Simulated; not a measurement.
# Se2TbRb, PBE: a self-consistent calculation at fixed positions

Program: an electronic-structure code (development build), plane waves with its own PAW datasets. The cell is a known structure type with other elements put in, then strained and with its atoms displaced. It was generated, and needn't be a real material.

## Input

Lengths are in Å, energies in eV and positions fractional. Keys for the starting density, mixing and convergence are left out.

```yaml
crystal:
  lattice:
    - [2.105295, 3.662066, 0.016731]
    - [-2.161151, 3.694314, -0.010722]
    - [-2.090837, 1.248717, 7.963889]
  atoms:
    - { symbol: Se, position: [0.220376, 0.510037, 0.72265] }
    - { symbol: Se, position: [0.790457, 0.442881, 0.343761] }
    - { symbol: Tb, position: [0.447452, 0.988267, 0.489032] }
    - { symbol: Rb, position: [0.980857, 0.016053, 0.003051] }
kpoints:
  mp_grid: { grid: [5, 5, 3], shift: [0.5, 0.0, 0.5] }
magnetization:
  spin_polarized: false
scf:
  occupations: { method: fermi_dirac }
  lower_state_search: "off"
hamiltonian:
  pseudopotentials: { kind: paw }
  xc: pbe
basis:
  ecutwfc: 420
```

## Result

- Free energy: -24150.0156 eV per cell, -6037.5039 eV per atom (its zero depends on the PAW datasets)
- Energy extrapolated to zero smearing: -24149.6042 eV per cell
- Valence electrons: 60
- k-points at the start of the run: 38
- Spin: not polarised

Electrons near each atom are the smooth valence density's integral over a sphere (radii in Å: Se 1.40, Tb 1.40, Rb 1.40). The spheres may overlap, only waves up to 11 Å⁻¹ are summed, and the values aren't ionic charges.

| Atom | Electrons |
|---|---|
| Se 1 | 15.00 |
| Se 2 | 15.23 |
| Tb 3 | 16.90 |
| Rb 4 | 7.48 |

Long-wave Fourier components of the smooth valence density, as its integral over the cell times exp(-iG·r), in electrons:

| h k l | d, Å | Re | Im |
|---|---|---|---|
| 0 0 1 | 7.976 | -20.5 | 1.06 |
| 0 0 2 | 3.988 | 2.31 | 9.24 |
| 0 1 1 | 3.665 | -3.78 | -2.74 |
| 1 1 0 | 3.634 | -7.18 | -5.15 |
| 1 0 0 | 3.630 | -1.95 | -3.83 |
| 0 1 0 | 3.558 | -5.40 | -3.03 |
| 1 1 1 | 3.517 | -5.65 | 8.04 |
| 1 0 -1 | 3.494 | -5.94 | -0.07 |
| 1 0 1 | 3.143 | 33.5 | 0.60 |
| 0 1 2 | 3.141 | 34.7 | -3.24 |
| 1 1 -1 | 3.131 | 35.6 | 10.8 |
| 0 1 -1 | 2.949 | 3.88 | 3.81 |
| 1 1 2 | 2.919 | 8.52 | -10.5 |
| 1 0 -2 | 2.894 | 3.00 | 2.55 |

This state isn't known to be the ground state.
